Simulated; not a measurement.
# Pr3Pd3Tl3, PBE: a self-consistent calculation at fixed positions

Program: an electronic-structure code (development build), plane waves with its own PAW datasets. The cell is a known structure type with other elements put in, at an estimated volume. It was generated, and needn't be a real material.

## Input

Lengths are in Å, energies in eV and positions fractional. Keys for the starting density, mixing and convergence are left out.

```yaml
crystal:
  lattice:
    - [3.92199292, 6.79308844, 0.0]
    - [-3.92199292, 6.79308844, 0.0]
    - [0.0, 0.0, 3.81623883]
  atoms:
    - { symbol: Pr, position: [0.585, 0.415, 0.5], spin: 2.0 }
    - { symbol: Pr, position: [0.415, 0.0, 0.5], spin: -2.0 }
    - { symbol: Pr, position: [0.0, 0.585, 0.5], spin: 2.0 }
    - { symbol: Pd, position: [0.0, 0.0, 0.5], spin: -1.0 }
    - { symbol: Tl, position: [0.245, 0.755, 0.0], spin: 0.0 }
    - { symbol: Tl, position: [0.755, 0.0, 0.0], spin: 0.0 }
    - { symbol: Tl, position: [0.0, 0.245, 0.0], spin: 0.0 }
    - { symbol: Pd, position: [0.3333, 0.3334, 0.0], spin: 1.0 }
    - { symbol: Pd, position: [0.6667, 0.6666, 0.0], spin: -1.0 }
kpoints:
  mp_grid: { grid: [3, 3, 5], shift: [0.0, 0.0, 0.5] }
magnetization:
  spin_polarized: true
scf:
  occupations: { method: fermi_dirac }
hamiltonian:
  pseudopotentials: { kind: paw }
  xc: pbe
basis:
  ecutwfc: 420
```

## Result

- Free energy: -76059.9464 eV per cell, -8451.1052 eV per atom (its zero depends on the PAW datasets)
- Energy extrapolated to zero smearing: -76059.6257 eV per cell
- Valence electrons: 132
- k-points at the start of the run: 23 (the crystal's symmetry wasn't imposed)
- Spin: collinear
- Total spin moment of the cell: about 2.2 μB

Electrons near each atom are the smooth valence density's integral over a sphere (radii in Å: Pr 1.40, Pd 1.40, Tl 1.40). The spheres may overlap, only waves up to 11 Å⁻¹ are summed, and the values aren't ionic charges. The spin moments are the program's own, from other spheres that don't overlap.

| Atom | Electrons | Spin moment, μB |
|---|---|---|
| Pr 1 | 10.47 | 2.10 |
| Pr 2 | 10.47 | -2.10 |
| Pr 3 | 10.47 | 2.10 |
| Pd 4 | 17.50 | 0.00 |
| Tl 5 | 11.48 | 0.00 |
| Tl 6 | 11.48 | 0.01 |
| Tl 7 | 11.48 | 0.00 |
| Pd 8 | 17.34 | -0.01 |
| Pd 9 | 17.34 | -0.01 |

Long-wave Fourier components of the smooth valence density, as its integral over the cell times exp(-iG·r), in electrons:

| h k l | d, Å | Re | Im |
|---|---|---|---|
| 0 1 0 | 6.793 | 4.24 | 0.00 |
| 1 0 0 | 6.793 | 4.26 | 0.00 |
| 1 1 0 | 6.793 | 4.26 | 0.00 |
| 1 -1 0 | 3.922 | 23.8 | 2.53 |
| 1 2 0 | 3.922 | 23.8 | 2.53 |
| 2 1 0 | 3.922 | 23.8 | -2.53 |
| 0 0 1 | 3.816 | 17.1 | 0.00 |
| 0 2 0 | 3.397 | 5.15 | 0.00 |
| 2 0 0 | 3.397 | 5.12 | 0.00 |
| 2 2 0 | 3.397 | 5.12 | 0.00 |
| 0 1 1 | 3.327 | -12.5 | 0.00 |
| 0 1 -1 | 3.327 | -12.5 | 0.00 |
| 1 0 1 | 3.327 | -12.5 | 0.00 |
| 1 0 -1 | 3.327 | -12.5 | 0.00 |

This state isn't known to be the ground state. An open f shell has many self-consistent states, and a run often ends in a higher one.
